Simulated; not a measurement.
# Bi2O4DyEr, LDA: a self-consistent calculation at fixed positions

Program: an electronic-structure code (development build), plane waves with its own PAW datasets. The cell is a known structure type with other elements put in, at an estimated volume. It was generated, and needn't be a real material.

## Input

Lengths are in Å, energies in eV and positions fractional. Keys for the starting density, mixing and convergence are left out.

```yaml
crystal:
  lattice:
    - [3.863068, 0.0, 0.0]
    - [0.0, 3.863068, 0.0]
    - [0.0, 0.0, 9.14974]
  atoms:
    - { symbol: Bi, position: [0.5, 0.5, 0.7285] }
    - { symbol: Bi, position: [0.5, 0.5, 0.2715] }
    - { symbol: O, position: [0.5, 0.0, 0.85] }
    - { symbol: O, position: [0.0, 0.5, 0.85] }
    - { symbol: O, position: [0.5, 0.0, 0.15] }
    - { symbol: O, position: [0.0, 0.5, 0.15] }
    - { symbol: Dy, position: [0.0, 0.0, 0.5] }
    - { symbol: Er, position: [0.0, 0.0, 0.0] }
kpoints:
  mp_grid: { grid: [5, 5, 2], shift: [0.5, 0.5, 0.5] }
magnetization:
  spin_polarized: false
scf:
  occupations: { method: fermi_dirac }
  lower_state_search: "off"
hamiltonian:
  pseudopotentials: { kind: paw }
  xc: lda
basis:
  ecutwfc: 420
```

## Result

- Free energy: -48644.0568 eV per cell, -6080.5071 eV per atom (its zero depends on the PAW datasets)
- Energy extrapolated to zero smearing: -48643.3602 eV per cell
- Valence electrons: 96
- k-points at the start of the run: 6
- Spin: not polarised

Electrons near each atom are the smooth valence density's integral over a sphere (radii in Å: Bi 1.40, O 0.95, Dy 1.40, Er 1.40). The spheres may overlap, only waves up to 11 Å⁻¹ are summed, and the values aren't ionic charges.

| Atom | Electrons |
|---|---|
| Bi 1 | 12.89 |
| Bi 2 | 12.89 |
| O 3 | 5.64 |
| O 4 | 5.64 |
| O 5 | 5.64 |
| O 6 | 5.64 |
| Dy 7 | 17.95 |
| Er 8 | 20.11 |

Long-wave Fourier components of the smooth valence density, as its integral over the cell times exp(-iG·r), in electrons:

| h k l | d, Å | Re | Im |
|---|---|---|---|
| 0 0 1 | 9.150 | 12.1 | 0.00 |
| 0 0 2 | 4.575 | 6.21 | 0.00 |
| 0 1 0 | 3.863 | 11.9 | 0.00 |
| 1 0 0 | 3.863 | 11.9 | 0.00 |
| 0 1 1 | 3.559 | 4.59 | 0.00 |
| 0 1 -1 | 3.559 | 4.59 | 0.00 |
| 1 0 1 | 3.559 | 4.59 | 0.00 |
| 1 0 -1 | 3.559 | 4.59 | 0.00 |
| 0 0 3 | 3.050 | -9.12 | 0.00 |
| 0 1 2 | 2.951 | 41.8 | 0.00 |
| 0 1 -2 | 2.951 | 41.8 | 0.00 |
| 1 0 2 | 2.951 | 41.8 | 0.00 |
| 1 0 -2 | 2.951 | 41.8 | 0.00 |
| 1 1 0 | 2.732 | 22.7 | 0.00 |

This state isn't known to be the ground state.
